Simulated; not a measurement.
# F6AsK, a composed functional: a self-consistent calculation at fixed positions

Program: an electronic-structure code (development build), plane waves with its own PAW datasets. The cell is a slab in vacuum. It was generated, and needn't be a real material.

## Input

Lengths are in Å, energies in eV and positions fractional. Keys for the starting density, mixing and convergence are left out.

```yaml
crystal:
  lattice:
    - [4.778517, 0.0, 0.0]
    - [-0.769943, 4.895536, 0.0]
    - [0.0, 0.0, 21.44726304]
  atoms:
    - { symbol: F, position: [0.220342, 0.862529, 0.46157787] }
    - { symbol: F, position: [0.106628, 0.132707, 0.60367904] }
    - { symbol: F, position: [0.886758, 0.265532, 0.46782811] }
    - { symbol: F, position: [0.568177, 0.978989, 0.55194094] }
    - { symbol: F, position: [0.687175, 0.758552, 0.40407016] }
    - { symbol: F, position: [0.985029, 0.617653, 0.56579323] }
    - { symbol: As, position: [0.985335, 0.029799, 0.39632097] }
    - { symbol: K, position: [0.387147, 0.424706, 0.51645553] }
kpoints:
  mp_grid: { grid: [4, 4, 1], shift: [0.5, 0.0, 0.0] }
magnetization:
  spin_polarized: false
scf:
  occupations: { method: fermi_dirac }
  lower_state_search: "off"
hamiltonian:
  pseudopotentials: { kind: paw }
  xc: { exchange: { rpbe: 0.49, rpw86: 0.51 }, correlation: pbe }
efield:
  axis: 3
  dipole_correction: true
basis:
  ecutwfc: 420
```

## Result

- Free energy: -11294.9028 eV per cell, -1411.8628 eV per atom (its zero depends on the PAW datasets)
- Energy extrapolated to zero smearing: -11294.7223 eV per cell
- Valence electrons: 66
- k-points at the start of the run: 8
- Spin: not polarised

Electrons near each atom are the smooth valence density's integral over a sphere (radii in Å: F 0.96, As 1.40, K 1.40). The spheres may overlap, only waves up to 11 Å⁻¹ are summed, and the values aren't ionic charges.

| Atom | Electrons |
|---|---|
| F 1 | 6.56 |
| F 2 | 6.33 |
| F 3 | 6.57 |
| F 4 | 6.42 |
| F 5 | 6.67 |
| F 6 | 6.40 |
| As 7 | 14.00 |
| K 8 | 7.86 |

Long-wave Fourier components of the smooth valence density, as its integral over the cell times exp(-iG·r), in electrons:

| h k l | d, Å | Re | Im |
|---|---|---|---|
| 0 0 1 | 21.447 | -58.5 | -5.59 |
| 0 0 2 | 10.724 | 38.9 | 8.26 |
| 0 0 3 | 7.149 | -14.9 | -6.72 |
| 0 0 4 | 5.362 | -5.27 | 1.92 |
| 0 1 0 | 4.896 | 15.7 | -0.02 |
| 0 1 1 | 4.773 | -8.93 | -6.09 |
| 0 1 -1 | 4.773 | -15.5 | 6.30 |
| 1 0 0 | 4.721 | 15.9 | -0.19 |
| 1 0 1 | 4.610 | -7.45 | -3.28 |
| 1 0 -1 | 4.610 | -17.5 | 4.68 |
| 0 1 2 | 4.453 | -1.54 | 9.48 |
| 0 1 -2 | 4.453 | 8.32 | -10.5 |
| 1 0 2 | 4.320 | -3.98 | 4.60 |
| 1 0 -2 | 4.320 | 11.4 | -8.73 |

This state isn't known to be the ground state.
